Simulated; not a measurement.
# Tl2Zn2, PBE: a self-consistent calculation at fixed positions

Program: an electronic-structure code (development build), plane waves with its own PAW datasets. The cell is a known structure type with other elements put in, then strained and with its atoms displaced. It was generated, and needn't be a real material.

## Input

Lengths are in Å, energies in eV and positions fractional. Keys for the starting density, mixing and convergence are left out.

```yaml
crystal:
  lattice:
    - [2.288817, 4.001469, -0.02146]
    - [-2.251824, 3.980111, 0.028708]
    - [-0.080876, 0.006746, 7.364712]
  atoms:
    - { symbol: Tl, position: [0.350944, 0.279773, 0.394589] }
    - { symbol: Tl, position: [0.641699, 0.658841, 0.867959] }
    - { symbol: Zn, position: [0.297597, 0.431314, 0.008915] }
    - { symbol: Zn, position: [0.717193, 0.619314, 0.499193] }
kpoints:
  mp_grid: { grid: [5, 5, 3], shift: [0.0, 0.0, 0.0] }
magnetization:
  spin_polarized: false
scf:
  occupations: { method: fermi_dirac }
  lower_state_search: "off"
hamiltonian:
  pseudopotentials: { kind: paw }
  xc: pbe
basis:
  ecutwfc: 420
```

## Result

- Free energy: -29524.4621 eV per cell, -7381.1155 eV per atom (its zero depends on the PAW datasets)
- Energy extrapolated to zero smearing: -29524.4170 eV per cell
- Valence electrons: 50
- k-points at the start of the run: 38
- Spin: not polarised

Electrons near each atom are the smooth valence density's integral over a sphere (radii in Å: Tl 1.40, Zn 1.40). The spheres may overlap, only waves up to 11 Å⁻¹ are summed, and the values aren't ionic charges.

| Atom | Electrons |
|---|---|
| Tl 1 | 11.29 |
| Tl 2 | 11.30 |
| Zn 3 | 11.06 |
| Zn 4 | 11.11 |

Long-wave Fourier components of the smooth valence density, as its integral over the cell times exp(-iG·r), in electrons:

| h k l | d, Å | Re | Im |
|---|---|---|---|
| 0 0 1 | 7.363 | -1.34 | 0.72 |
| 1 1 0 | 3.991 | -15.0 | -0.62 |
| 1 0 0 | 3.962 | -15.5 | -0.01 |
| 0 1 0 | 3.930 | -22.0 | 1.29 |
| 0 0 2 | 3.682 | 19.8 | 15.4 |
| 1 0 -1 | 3.516 | 8.48 | -7.65 |
| 1 1 1 | 3.511 | 15.8 | 8.63 |
| 1 1 -1 | 3.506 | -3.49 | 5.43 |
| 0 1 1 | 3.497 | -13.3 | -1.06 |
| 1 0 1 | 3.463 | -9.35 | -8.92 |
| 0 1 -1 | 3.439 | 6.47 | 2.41 |
| 1 0 -2 | 2.722 | -3.65 | 5.72 |
| 0 1 2 | 2.714 | -12.7 | -3.53 |
| 1 1 2 | 2.709 | -3.63 | -3.26 |

This state isn't known to be the ground state.
